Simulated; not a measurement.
# Y, a composed functional: a self-consistent calculation at fixed positions

Program: an electronic-structure code (development build), plane waves with its own PAW datasets. The cell matches entry 1534898 of the Crystallography Open Database, at 1.021 times its volume per atom.

## Input

Lengths are in Å, energies in eV and positions fractional. Keys for the starting density, mixing and convergence are left out.

```yaml
crystal:
  lattice:
    - [0.0, 2.502101, 2.502101]
    - [2.502101, 0.0, 2.502101]
    - [2.502101, 2.502101, 0.0]
  atoms:
    - { symbol: "Y", position: [0.0, 0.0, 0.0] }
kpoints:
  mp_grid: { grid: [4, 4, 4], shift: [0, 0, 0] }
magnetization:
  spin_polarized: false
scf:
  occupations: { method: methfessel_paxton, width: 0.0691 }
hamiltonian:
  pseudopotentials: { kind: paw }
  xc: { exchange: pbe, correlation: pbe, exx: { coeff: 0.348 } }
basis:
  ecutwfc: 420
```

## Result

The hybrid ran on the mesh above. Its free energy and density were then corrected to a 6×6×6 mesh, by adding the change that a PBE run showed between the two meshes.

- Free energy: -3851.5099 eV per cell, -3851.5099 eV per atom (its zero depends on the PAW datasets)
- Valence electrons: 11
- k-points at the start of the run: 8
- Spin: not polarised

Electrons near each atom are the smooth valence density's integral over a sphere (radii in Å: Y 1.40). The spheres may overlap, only waves up to 11 Å⁻¹ are summed, and the values aren't ionic charges.

| Atom | Electrons |
|---|---|
| Y 1 | 8.84 |

Long-wave Fourier components of the smooth valence density, as its integral over the cell times exp(-iG·r), in electrons:

| h k l | d, Å | Re | Im |
|---|---|---|---|
| 0 0 1 | 2.889 | 4.93 | 0.00 |
| 0 1 0 | 2.889 | 4.93 | 0.00 |
| 1 0 0 | 2.889 | 4.93 | 0.00 |
| 1 1 1 | 2.889 | 4.93 | 0.00 |
| 0 1 1 | 2.502 | 4.13 | 0.00 |
| 1 0 1 | 2.502 | 4.13 | 0.00 |
| 1 1 0 | 2.502 | 4.13 | 0.00 |
| 0 1 -1 | 1.769 | 2.19 | 0.00 |
| 1 0 -1 | 1.769 | 2.19 | 0.00 |
| 1 1 2 | 1.769 | 2.19 | 0.00 |
| 1 -1 0 | 1.769 | 2.19 | 0.00 |
| 1 2 1 | 1.769 | 2.19 | 0.00 |
| 2 1 1 | 1.769 | 2.19 | 0.00 |
| 0 1 2 | 1.509 | 1.27 | 0.00 |

A later search on this cell and these settings reached a state 51 meV per atom lower, so the state above isn't the ground state.
